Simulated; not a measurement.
# Ge4Co2, r2SCAN: a self-consistent calculation at fixed positions

Program: an electronic-structure code (development build), plane waves with its own PAW datasets. The cell is a known structure type with other elements put in, at an estimated volume. It was generated, and needn't be a real material.

## Input

Lengths are in Å, energies in eV and positions fractional. Keys for the starting density, mixing and convergence are left out.

```yaml
crystal:
  lattice:
    - [-2.903634, 2.903634, 2.489416]
    - [2.903634, -2.903634, 2.489416]
    - [2.903634, 2.903634, -2.489416]
  atoms:
    - { symbol: Ge, position: [0.658, 0.158, 0.816] }
    - { symbol: Ge, position: [0.158, 0.342, 0.5] }
    - { symbol: Ge, position: [0.342, 0.842, 0.184] }
    - { symbol: Ge, position: [0.842, 0.658, 0.5] }
    - { symbol: Co, position: [0.25, 0.25, 0.0] }
    - { symbol: Co, position: [0.75, 0.75, 0.0] }
kpoints:
  mp_grid: { grid: [5, 5, 5], shift: [0.5, 0.5, 0.5] }
magnetization:
  spin_polarized: false
scf:
  occupations: { method: cold, width: 0.0205 }
  lower_state_search: "off"
hamiltonian:
  pseudopotentials: { kind: paw }
  xc: r2scan
basis:
  ecutwfc: 500
```

## Result

- Free energy: -27474.2638 eV per cell, -4579.0440 eV per atom (its zero depends on the PAW datasets)
- Energy extrapolated to zero smearing: -27474.2637 eV per cell
- Valence electrons: 90
- k-points at the start of the run: 18
- Spin: not polarised

Electrons near each atom are the smooth valence density's integral over a sphere (radii in Å: Ge 1.40, Co 1.39). The spheres may overlap, only waves up to 11 Å⁻¹ are summed, and the values aren't ionic charges.

| Atom | Electrons |
|---|---|
| Ge 1 | 13.13 |
| Ge 2 | 13.13 |
| Ge 3 | 13.13 |
| Ge 4 | 13.13 |
| Co 5 | 17.16 |
| Co 6 | 17.16 |

Long-wave Fourier components of the smooth valence density, as the integral over the cell of the density times exp(-iG·r), in electrons:

| h k l | d, Å | Re | Im |
|---|---|---|---|
| 0 0 1 | 4.106 | 15.4 | 0.00 |
| 1 -1 0 | 4.106 | 15.4 | 0.00 |
| 1 -1 1 | 2.904 | 9.71 | 0.00 |
| 1 -1 -1 | 2.904 | 9.71 | 0.00 |
| 1 1 -1 | 2.489 | 11.7 | 0.00 |
| 2 -1 -1 | 2.303 | -24.9 | 0.00 |
| 0 1 1 | 2.303 | 24.9 | 0.00 |
| 0 1 -2 | 2.303 | -24.9 | 0.00 |
| 1 0 1 | 2.303 | -24.9 | 0.00 |
| 1 0 -2 | 2.303 | 24.9 | 0.00 |
| 1 -2 0 | 2.303 | -24.9 | 0.00 |
| 1 -2 1 | 2.303 | 24.9 | 0.00 |
| 2 -1 0 | 2.303 | 24.9 | 0.00 |
| 0 2 -1 | 2.129 | -29.4 | 0.00 |

This state isn't known to be the ground state. Spin polarisation was switched off, and a magnetic state may lie much lower.
